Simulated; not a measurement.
# As2Li2Na6, PBE with spin-orbit coupling: a self-consistent calculation at fixed positions

Program: an electronic-structure code (development build), plane waves with its own PAW datasets. The cell is a known structure type with other elements put in, at an estimated volume. It was generated, and needn't be a real material.

## Input

Lengths are in Å, energies in eV and positions fractional. Keys for the starting density, mixing and convergence are left out.

```yaml
crystal:
  lattice:
    - [2.935042, 5.083642, 0.0]
    - [-2.935042, 5.083642, 0.0]
    - [0.0, -3.389095, 5.782998]
  atoms:
    - { symbol: As, position: [0.3386, 0.3386, 0.0158] }
    - { symbol: As, position: [0.6614, 0.6614, 0.9842] }
    - { symbol: Li, position: [0.139, 0.139, 0.417] }
    - { symbol: Li, position: [0.861, 0.861, 0.583] }
    - { symbol: Na, position: [0.2987, 0.5477, 0.7821] }
    - { symbol: Na, position: [0.9357, 0.2987, 0.7821] }
    - { symbol: Na, position: [0.5477, 0.9357, 0.7821] }
    - { symbol: Na, position: [0.7013, 0.4523, 0.2179] }
    - { symbol: Na, position: [0.0643, 0.7013, 0.2179] }
    - { symbol: Na, position: [0.4523, 0.0643, 0.2179] }
kpoints:
  mp_grid: { grid: [4, 4, 3], shift: [0.0, 0.0, 0.0] }
magnetization:
  noncollinear: true
  spin_orbit: true
scf:
  occupations: { method: fermi_dirac }
hamiltonian:
  pseudopotentials: { kind: paw_fr }
  xc: pbe
basis:
  ecutwfc: 420
```

## Result

- Free energy: -19027.5604 eV per cell, -1902.7560 eV per atom (its zero depends on the PAW datasets)
- Energy extrapolated to zero smearing: -19027.4846 eV per cell
- Valence electrons: 90
- k-points at the start of the run: 26
- Spin: spinor wavefunctions, with every site's spin moment under 0.01 μB

Electrons near each atom are the smooth valence density's integral over a sphere (radii in Å: As 1.40, Li 1.40, Na 1.40). The spheres may overlap, only waves up to 11 Å⁻¹ are summed, and the values aren't ionic charges.

| Atom | Electrons |
|---|---|
| As 1 | 14.56 |
| As 2 | 14.56 |
| Li 3 | 2.59 |
| Li 4 | 2.59 |
| Na 5 | 8.97 |
| Na 6 | 8.97 |
| Na 7 | 8.97 |
| Na 8 | 8.97 |
| Na 9 | 8.97 |
| Na 10 | 8.97 |

Long-wave Fourier components of the smooth valence density, as its integral over the cell times exp(-iG·r), in electrons:

| h k l | d, Å | Re | Im |
|---|---|---|---|
| 0 0 1 | 5.783 | 32.2 | 0.00 |
| 0 1 0 | 4.878 | -16.0 | 0.00 |
| 1 1 -1 | 4.878 | -16.0 | 0.00 |
| 1 0 0 | 4.878 | -16.0 | 0.00 |
| 0 1 -1 | 4.386 | -16.8 | 0.00 |
| 1 0 -1 | 4.386 | -16.8 | 0.00 |
| 1 1 0 | 4.386 | -16.8 | 0.00 |
| 0 1 1 | 3.300 | -14.0 | 0.00 |
| 1 1 -2 | 3.300 | -14.0 | 0.00 |
| 1 0 1 | 3.300 | -14.0 | 0.00 |
| 1 2 -1 | 2.935 | 5.02 | 0.00 |
| 1 -1 0 | 2.935 | 5.02 | 0.00 |
| 2 1 -1 | 2.935 | 5.02 | 0.00 |
| 0 0 2 | 2.892 | -14.7 | 0.00 |

This state isn't known to be the ground state.
